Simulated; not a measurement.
# Bi2O4Br2Sr2, a composed functional: a self-consistent calculation at fixed positions

Program: an electronic-structure code (development build), plane waves with its own PAW datasets. The cell is strained, with displaced atoms. It was generated, and needn't be a real material.

## Input

Lengths are in Å, energies in eV and positions fractional. Keys for the starting density, mixing and convergence are left out.

```yaml
crystal:
  lattice:
    - [5.647204, -0.052446, -0.048053]
    - [2.88191, -6.29685, -0.209012]
    - [0.04704, -0.162878, -5.5771]
  atoms:
    - { symbol: Bi, position: [0.095038, 0.83077, 0.782656] }
    - { symbol: Bi, position: [0.963603, 0.165218, 0.239214] }
    - { symbol: O, position: [0.280155, 0.004443, 0.98397] }
    - { symbol: O, position: [0.757432, 0.968264, 0.558639] }
    - { symbol: O, position: [0.726192, 0.033632, 0.002154] }
    - { symbol: O, position: [0.252936, 0.988767, 0.483441] }
    - { symbol: Br, position: [0.770239, 0.518461, 0.731004] }
    - { symbol: Br, position: [0.231927, 0.473164, 0.207389] }
    - { symbol: Sr, position: [0.419482, 0.212191, 0.735307] }
    - { symbol: Sr, position: [0.564442, 0.800431, 0.264307] }
kpoints:
  mp_grid: { grid: [4, 3, 3], shift: [0.5, 0.0, 0.0] }
magnetization:
  spin_polarized: false
scf:
  occupations: { method: gaussian, width: 0.0517 }
  lower_state_search: "off"
hamiltonian:
  pseudopotentials: { kind: paw }
  xc: { exchange: r2scan, correlation: pbesol }
basis:
  ecutwfc: 500
```

## Result

- Free energy: -39861.9513 eV per cell, -3986.1951 eV per atom (its zero depends on the PAW datasets)
- Energy extrapolated to zero smearing: -39861.9513 eV per cell
- Valence electrons: 88
- k-points at the start of the run: 18
- Spin: not polarised

Electrons near each atom are the smooth valence density's integral over a sphere (radii in Å: Bi 1.40, O 0.95, Br 1.40, Sr 1.40). The spheres may overlap, only waves up to 11 Å⁻¹ are summed, and the values aren't ionic charges.

| Atom | Electrons |
|---|---|
| Bi 1 | 12.73 |
| Bi 2 | 12.75 |
| O 3 | 5.78 |
| O 4 | 5.73 |
| O 5 | 5.69 |
| O 6 | 5.82 |
| Br 7 | 6.17 |
| Br 8 | 6.18 |
| Sr 9 | 8.30 |
| Sr 10 | 8.31 |

Long-wave Fourier components of the smooth valence density, as the integral over the cell of the density times exp(-iG·r), in electrons:

| h k l | d, Å | Re | Im |
|---|---|---|---|
| 0 1 0 | 6.262 | 28.1 | -0.15 |
| 0 0 1 | 5.569 | 3.02 | 1.95 |
| 1 1 0 | 5.182 | 4.22 | -3.14 |
| 1 0 0 | 5.113 | 7.08 | -4.29 |
| 0 1 1 | 4.288 | -6.36 | -0.87 |
| 0 1 -1 | 4.046 | 7.58 | -2.46 |
| 1 1 1 | 3.870 | -11.6 | 3.88 |
| 1 0 -1 | 3.784 | -1.57 | -0.89 |
| 1 0 1 | 3.749 | 4.32 | -3.35 |
| 1 1 -1 | 3.722 | 16.3 | 1.01 |
| 1 2 0 | 3.386 | 5.33 | 0.04 |
| 1 -1 0 | 3.328 | 1.83 | -0.46 |
| 0 2 0 | 3.131 | 7.14 | 1.11 |
| 1 2 1 | 2.969 | -28.9 | 2.22 |

This state isn't known to be the ground state.
